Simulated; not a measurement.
# O8S2Ni2, a composed functional: a self-consistent calculation at fixed positions

Program: an electronic-structure code (development build), plane waves with its own PAW datasets. The cell is a crystal's, with a point defect. It was generated, and needn't be a real material.

## Input

Lengths are in Å, energies in eV and positions fractional. Keys for the starting density, mixing and convergence are left out.

```yaml
crystal:
  lattice:
    - [2.429053, 3.914872, 0.112095]
    - [2.661028, -4.067362, 0.074148]
    - [-0.228983, -0.03067, -6.328697]
  atoms:
    - { symbol: O, position: [0.272697, 0.772467, 0.94174] }
    - { symbol: O, position: [0.734295, 0.275432, 0.458419] }
    - { symbol: O, position: [0.774119, 0.235024, 0.040076] }
    - { symbol: O, position: [0.236307, 0.77566, 0.540126] }
    - { symbol: O, position: [0.355414, 0.655676, 0.770857] }
    - { symbol: S, position: [0.638368, 0.372822, 0.273271] }
    - { symbol: Ni, position: [0.007752, 0.002235, 0.020147] }
    - { symbol: Ni, position: [0.970702, 0.982705, 0.493412] }
    - { symbol: O, position: [0.71721, 0.811567, 0.732221] }
    - { symbol: O, position: [0.291147, 0.259607, 0.239114] }
    - { symbol: O, position: [0.768758, 0.728055, 0.233572] }
    - { symbol: S, position: [0.278288, 0.292447, 0.751801] }
kpoints:
  mp_grid: { grid: [4, 4, 3], shift: [0.5, 0.5, 0.0] }
magnetization:
  spin_polarized: false
scf:
  occupations: { method: fermi_dirac }
  lower_state_search: "off"
hamiltonian:
  pseudopotentials: { kind: paw }
  xc: { exchange: { rpw86: 0.82, b88: 0.18 }, correlation: pbe }
basis:
  ecutwfc: 420
```

## Result

- Free energy: -18113.6261 eV per cell, -1509.4688 eV per atom (its zero depends on the PAW datasets)
- Energy extrapolated to zero smearing: -18113.5333 eV per cell
- Valence electrons: 96
- k-points at the start of the run: 24
- Spin: not polarised

Electrons near each atom are the smooth valence density's integral over a sphere (radii in Å: O 0.95, S 1.32, Ni 1.38). The spheres may overlap, only waves up to 11 Å⁻¹ are summed, and the values aren't ionic charges.

| Atom | Electrons |
|---|---|
| O 1 | 5.75 |
| O 2 | 6.01 |
| O 3 | 5.59 |
| O 4 | 5.46 |
| O 5 | 5.96 |
| S 6 | 9.00 |
| Ni 7 | 18.17 |
| Ni 8 | 18.03 |
| O 9 | 5.56 |
| O 10 | 6.00 |
| O 11 | 5.83 |
| S 12 | 5.80 |

Long-wave Fourier components of the smooth valence density, as its integral over the cell times exp(-iG·r), in electrons:

| h k l | d, Å | Re | Im |
|---|---|---|---|
| 0 0 1 | 6.316 | 0.11 | -2.19 |
| 0 1 0 | 4.400 | 26.5 | 3.68 |
| 1 0 0 | 4.169 | 22.5 | 2.40 |
| 1 -1 0 | 3.986 | 25.9 | 1.31 |
| 0 1 -1 | 3.710 | 13.2 | -1.32 |
| 1 0 -1 | 3.591 | -9.35 | 0.04 |
| 0 1 1 | 3.519 | -11.5 | -2.04 |
| 1 -1 -1 | 3.390 | 11.6 | 8.48 |
| 1 0 1 | 3.377 | 9.25 | -8.32 |
| 1 -1 1 | 3.351 | -11.1 | -3.80 |
| 0 0 2 | 3.158 | 20.0 | -2.19 |
| 0 1 -2 | 2.637 | 28.6 | 0.91 |
| 1 0 -2 | 2.602 | 27.7 | 5.54 |
| 1 1 0 | 2.537 | 31.3 | 3.27 |

This state isn't known to be the ground state.
